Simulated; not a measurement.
# Nb2C2, revPBE: a self-consistent calculation at fixed positions

Program: an electronic-structure code (development build), plane waves with its own PAW datasets. The cell is strained, with displaced atoms. It was generated, and needn't be a real material.

## Input

Lengths are in Å, energies in eV and positions fractional. Keys for the starting density, mixing and convergence are left out.

```yaml
crystal:
  lattice:
    - [-2.200484, 4.35891, 2.212187]
    - [2.161527, -0.009523, 2.192276]
    - [2.177327, 2.180537, -0.025323]
  atoms:
    - { symbol: Nb, position: [0.98782, 0.016336, 0.93877] }
    - { symbol: Nb, position: [0.503981, 0.513953, 0.946839] }
    - { symbol: C, position: [0.243583, 0.803704, 0.402462] }
    - { symbol: C, position: [0.755869, 0.289658, 0.443517] }
kpoints:
  mp_grid: { grid: [4, 7, 7], shift: [0.0, 0.0, 0.5] }
magnetization:
  spin_polarized: false
scf:
  occupations: { method: gaussian, width: 0.013 }
  lower_state_search: "off"
hamiltonian:
  pseudopotentials: { kind: paw }
  xc: revpbe
basis:
  ecutwfc: 420
```

## Result

- Free energy: -9619.7273 eV per cell, -2404.9318 eV per atom (its zero depends on the PAW datasets)
- Energy extrapolated to zero smearing: -9619.7273 eV per cell
- Valence electrons: 34
- k-points at the start of the run: 99
- Spin: not polarised

Electrons near each atom are the smooth valence density's integral over a sphere (radii in Å: Nb 1.40, C 1.06). The spheres may overlap, only waves up to 11 Å⁻¹ are summed, and the values aren't ionic charges.

| Atom | Electrons |
|---|---|
| Nb 1 | 12.00 |
| Nb 2 | 11.89 |
| C 3 | 4.07 |
| C 4 | 4.19 |

Long-wave Fourier components of the smooth valence density, as its integral over the cell times exp(-iG·r), in electrons:

| h k l | d, Å | Re | Im |
|---|---|---|---|
| 1 0 0 | 5.076 | 0.23 | 1.03 |
| 0 1 0 | 2.652 | 0.18 | -0.15 |
| 1 0 1 | 2.642 | -0.97 | 0.50 |
| 0 1 1 | 2.617 | 0.30 | 0.28 |
| 0 0 1 | 2.547 | 6.89 | 2.05 |
| 2 0 0 | 2.538 | 7.01 | 0.56 |
| 1 -1 0 | 2.523 | 7.11 | 0.16 |
| 1 1 1 | 2.508 | 6.58 | 2.37 |
| 1 1 0 | 2.210 | 11.8 | -1.52 |
| 2 0 1 | 2.182 | 10.5 | 4.82 |
| 1 -1 -1 | 2.179 | 11.4 | -2.61 |
| 1 0 -1 | 2.030 | 0.29 | 0.06 |
| 2 1 1 | 2.002 | -0.69 | 0.76 |
| 2 -1 0 | 2.001 | -0.42 | 0.70 |

This state isn't known to be the ground state.
